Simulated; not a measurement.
# B2, r2SCAN: a self-consistent calculation at fixed positions

Program: an electronic-structure code (development build), plane waves with its own PAW datasets. The cell is a crystal's, with a point defect. It was generated, and needn't be a real material.

## Input

Lengths are in Å, energies in eV and positions fractional. Keys for the starting density, mixing and convergence are left out.

```yaml
crystal:
  lattice:
    - [1.632373, 2.821567, 0.00636]
    - [-1.623207, 2.816275, 0.00167]
    - [0.005395, 0.005333, 3.720863]
  atoms:
    - { symbol: B, position: [0.325333, 0.323919, 0.499497] }
    - { symbol: B, position: [0.68757, 0.661804, 0.496443] }
kpoints:
  mp_grid: { grid: [6, 6, 5], shift: [0.5, 0.5, 0.5] }
magnetization:
  spin_polarized: false
scf:
  occupations: { method: fermi_dirac }
  lower_state_search: "off"
hamiltonian:
  pseudopotentials: { kind: paw }
  xc: r2scan
basis:
  ecutwfc: 500
```

## Result

- Free energy: -309.8227 eV per cell, -154.9113 eV per atom (its zero depends on the PAW datasets)
- Energy extrapolated to zero smearing: -309.8035 eV per cell
- Valence electrons: 6
- k-points at the start of the run: 90
- Spin: not polarised

Electrons near each atom are the smooth valence density's integral over a sphere (radii in Å: B 1.15). The spheres may overlap, only waves up to 11 Å⁻¹ are summed, and the values aren't ionic charges.

| Atom | Electrons |
|---|---|
| B 1 | 2.59 |
| B 2 | 2.59 |

Long-wave Fourier components of the smooth valence density, as its integral over the cell times exp(-iG·r), in electrons:

| h k l | d, Å | Re | Im |
|---|---|---|---|
| 0 0 1 | 3.721 | -3.59 | -0.05 |
| 1 0 0 | 2.823 | -0.84 | 0.03 |
| 1 1 0 | 2.819 | -1.27 | -0.01 |
| 0 1 0 | 2.815 | -1.00 | -0.04 |
| 1 0 1 | 2.253 | 0.55 | -0.02 |
| 1 1 1 | 2.250 | 0.84 | 0.01 |
| 0 1 -1 | 2.246 | 0.65 | 0.02 |
| 1 0 -1 | 2.245 | 0.53 | -0.03 |
| 0 1 1 | 2.244 | 0.66 | 0.04 |
| 1 1 -1 | 2.244 | 0.85 | -0.01 |
| 0 0 2 | 1.860 | 1.11 | 0.03 |
| 1 -1 0 | 1.628 | -0.12 | 0.01 |
| 1 2 0 | 1.625 | 0.07 | 0.00 |
| 1 0 2 | 1.556 | -0.18 | 0.00 |

This state isn't known to be the ground state.
